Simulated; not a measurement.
# Sc2Ga6Fe3Pt, PBEsol: a self-consistent calculation at fixed positions

Program: an electronic-structure code (development build), plane waves with its own PAW datasets. The cell is a stack of two films. It was generated, and needn't be a real material.

## Input

Lengths are in Å, energies in eV and positions fractional. Keys for the starting density, mixing and convergence are left out.

```yaml
crystal:
  lattice:
    - [5.444538, 0.029422, 0.118354]
    - [0.020805, 3.812882, 0.014058]
    - [0.202153, 0.033958, 9.154574]
  atoms:
    - { symbol: Sc, position: [0.069983, 0.208743, 0.254246] }
    - { symbol: Sc, position: [0.576256, 0.232537, 0.581616] }
    - { symbol: Ga, position: [0.82955, 0.731407, 0.086464] }
    - { symbol: Ga, position: [0.325805, 0.726378, 0.418872] }
    - { symbol: Ga, position: [0.319892, 0.716959, 0.08547] }
    - { symbol: Ga, position: [0.823458, 0.728672, 0.417072] }
    - { symbol: Ga, position: [0.5783, 0.224472, 0.253894] }
    - { symbol: Ga, position: [0.081073, 0.23815, 0.58862] }
    - { symbol: Fe, position: [0.556908, 0.534222, 0.905524] }
    - { symbol: Fe, position: [0.819423, 0.030314, 0.779161] }
    - { symbol: Fe, position: [0.068329, 0.508989, 0.906657] }
    - { symbol: Pt, position: [0.304823, 0.027651, 0.778157] }
kpoints:
  mp_grid: { grid: [4, 5, 2], shift: [0.5, 0.5, 0.0] }
magnetization:
  spin_polarized: false
scf:
  occupations: { method: fermi_dirac }
  lower_state_search: "off"
hamiltonian:
  pseudopotentials: { kind: paw }
  xc: pbesol
basis:
  ecutwfc: 420
```

## Result

- Free energy: -52411.6316 eV per cell, -4367.6360 eV per atom (its zero depends on the PAW datasets)
- Energy extrapolated to zero smearing: -52411.4137 eV per cell
- Valence electrons: 166
- k-points at the start of the run: 20
- Spin: not polarised

Electrons near each atom are the smooth valence density's integral over a sphere (radii in Å: Sc 1.40, Ga 1.40, Fe 1.40, Pt 1.40). The spheres may overlap, only waves up to 11 Å⁻¹ are summed, and the values aren't ionic charges.

| Atom | Electrons |
|---|---|
| Sc 1 | 9.81 |
| Sc 2 | 10.00 |
| Ga 3 | 12.37 |
| Ga 4 | 12.22 |
| Ga 5 | 12.45 |
| Ga 6 | 12.21 |
| Ga 7 | 12.17 |
| Ga 8 | 12.45 |
| Fe 9 | 15.85 |
| Fe 10 | 15.71 |
| Fe 11 | 15.88 |
| Pt 12 | 17.23 |

Long-wave Fourier components of the smooth valence density, as its integral over the cell times exp(-iG·r), in electrons:

| h k l | d, Å | Re | Im |
|---|---|---|---|
| 0 0 1 | 9.148 | 11.0 | 12.9 |
| 1 0 0 | 5.440 | 1.03 | -2.42 |
| 1 0 1 | 4.769 | 3.17 | 3.48 |
| 1 0 -1 | 4.589 | -4.98 | -3.74 |
| 0 0 2 | 4.574 | -4.44 | 18.6 |
| 0 1 0 | 3.813 | -0.94 | 3.91 |
| 1 0 2 | 3.579 | 0.56 | -5.06 |
| 0 1 1 | 3.528 | -3.66 | 27.4 |
| 0 1 -1 | 3.510 | -32.0 | 6.08 |
| 1 0 -2 | 3.428 | 2.88 | 0.37 |
| 1 1 0 | 3.138 | 1.52 | 0.23 |
| 1 -1 0 | 3.107 | 1.95 | 3.29 |
| 0 0 3 | 3.049 | -15.3 | -2.20 |
| 1 1 1 | 2.997 | 6.53 | 0.51 |

This state isn't known to be the ground state.
